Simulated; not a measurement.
# SbCdAgPb2Au2Y2, revPBE: a self-consistent calculation at fixed positions

Program: an electronic-structure code (development build), plane waves with its own PAW datasets. The cell is a stack of two films. It was generated, and needn't be a real material.

## Input

Lengths are in Å, energies in eV and positions fractional. Keys for the starting density, mixing and convergence are left out.

```yaml
crystal:
  lattice:
    - [4.627322, -0.001345, 0.072761]
    - [-2.314826, 4.145554, -0.026149]
    - [0.189847, 0.030825, 12.31857]
  atoms:
    - { symbol: Sb, position: [0.371055, 0.618729, 0.086477] }
    - { symbol: Cd, position: [0.138437, 0.040828, 0.216279] }
    - { symbol: Ag, position: [0.764026, 0.315964, 0.135078] }
    - { symbol: Pb, position: [0.602783, 0.142862, 0.405158] }
    - { symbol: Pb, position: [0.215007, 0.411915, 0.738135] }
    - { symbol: Au, position: [0.275958, 0.49392, 0.493051] }
    - { symbol: Au, position: [0.978251, 0.80739, 0.824914] }
    - { symbol: "Y", position: [0.91001, 0.748144, 0.570319] }
    - { symbol: "Y", position: [0.595546, 0.091624, 0.918417] }
kpoints:
  mp_grid: { grid: [5, 4, 2], shift: [0.5, 0.0, 0.0] }
magnetization:
  spin_polarized: false
scf:
  occupations: { method: cold, width: 0.1301 }
  lower_state_search: "off"
hamiltonian:
  pseudopotentials: { kind: paw }
  xc: revpbe
basis:
  ecutwfc: 420
```

## Result

- Free energy: -80209.1360 eV per cell, -8912.1262 eV per atom (its zero depends on the PAW datasets)
- Energy extrapolated to zero smearing: -80209.1354 eV per cell
- Valence electrons: 142
- k-points at the start of the run: 22
- Spin: not polarised

Electrons near each atom are the smooth valence density's integral over a sphere (radii in Å: Sb 1.40, Cd 1.40, Ag 1.40, Pb 1.40, Au 1.40, Y 1.40). The spheres may overlap, only waves up to 11 Å⁻¹ are summed, and the values aren't ionic charges.

| Atom | Electrons |
|---|---|
| Sb 1 | 13.25 |
| Cd 2 | 18.70 |
| Ag 3 | 18.25 |
| Pb 4 | 12.07 |
| Pb 5 | 12.14 |
| Au 6 | 17.99 |
| Au 7 | 17.98 |
| Y 8 | 8.91 |
| Y 9 | 8.91 |

Long-wave Fourier components of the smooth valence density, as its integral over the cell times exp(-iG·r), in electrons:

| h k l | d, Å | Re | Im |
|---|---|---|---|
| 0 0 1 | 12.314 | 6.18 | -9.35 |
| 0 0 2 | 6.157 | -2.72 | -10.7 |
| 0 1 0 | 4.145 | -4.69 | -6.79 |
| 0 0 3 | 4.105 | -48.5 | -16.0 |
| 1 -1 0 | 4.040 | -0.87 | -0.41 |
| 1 0 0 | 4.038 | 10.4 | -13.4 |
| 0 1 1 | 3.934 | -12.7 | -9.45 |
| 0 1 -1 | 3.922 | 32.1 | 9.95 |
| 1 0 1 | 3.871 | 3.42 | 22.9 |
| 1 -1 1 | 3.868 | -10.8 | 1.54 |
| 1 -1 -1 | 3.811 | -4.89 | -18.7 |
| 1 0 -1 | 3.804 | -0.52 | -0.05 |
| 0 1 2 | 3.446 | -24.6 | 23.7 |
| 0 1 -2 | 3.430 | -14.5 | -14.5 |

This state isn't known to be the ground state.
